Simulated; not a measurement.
# TiC, HSE06: a self-consistent calculation at fixed positions

Program: an electronic-structure code (development build), plane waves with its own PAW datasets. The cell is a known structure type with other elements put in, at an estimated volume. It was generated, and needn't be a real material.

## Input

Lengths are in Å, energies in eV and positions fractional. Keys for the starting density, mixing and convergence are left out.

```yaml
crystal:
  lattice:
    - [2.853998, 0.0, 0.0]
    - [0.0, 2.853998, 0.0]
    - [0.0, 0.0, 2.853998]
  atoms:
    - { symbol: Ti, position: [0.0, 0.0, 0.0], spin: 1.0 }
    - { symbol: C, position: [0.5, 0.5, 0.5] }
kpoints:
  mp_grid: { grid: [6, 6, 6], shift: [0, 0, 0] }
magnetization:
  spin_polarized: true
scf:
  occupations: { method: fermi_dirac }
hamiltonian:
  pseudopotentials: { kind: paw }
  xc: hse06
basis:
  ecutwfc: 420
```

## Result

- Free energy: -2748.8043 eV per cell, -1374.4022 eV per atom (its zero depends on the PAW datasets)
- Energy extrapolated to zero smearing: -2748.7856 eV per cell
- Valence electrons: 16
- k-points at the start of the run: 20
- Spin: collinear
- Total spin moment of the cell: about 0.5 μB

Electrons near each atom are the smooth valence density's integral over a sphere (radii in Å: Ti 1.40, C 1.06). The spheres may overlap, only waves up to 11 Å⁻¹ are summed, and the values aren't ionic charges. The spin moments are the program's own, from other spheres that don't overlap.

| Atom | Electrons | Spin moment, μB |
|---|---|---|
| Ti 1 | 10.91 | 0.69 |
| C 2 | 3.53 | -0.37 |

Long-wave Fourier components of the smooth valence density, as its integral over the cell times exp(-iG·r), in electrons:

| h k l | d, Å | Re | Im |
|---|---|---|---|
| 0 0 1 | 2.854 | 4.71 | 0.00 |
| 0 1 0 | 2.854 | 4.71 | 0.00 |
| 1 0 0 | 2.854 | 4.71 | 0.00 |
| 0 1 1 | 2.018 | 5.97 | 0.00 |
| 0 1 -1 | 2.018 | 5.97 | 0.00 |
| 1 0 1 | 2.018 | 5.97 | 0.00 |
| 1 0 -1 | 2.018 | 5.97 | 0.00 |
| 1 1 0 | 2.018 | 5.97 | 0.00 |
| 1 -1 0 | 2.018 | 5.97 | 0.00 |
| 1 1 1 | 1.648 | 3.04 | 0.00 |
| 1 1 -1 | 1.648 | 3.04 | 0.00 |
| 1 -1 1 | 1.648 | 3.04 | 0.00 |
| 1 -1 -1 | 1.648 | 3.04 | 0.00 |
| 0 0 2 | 1.427 | 2.99 | 0.00 |

This state isn't known to be the ground state.
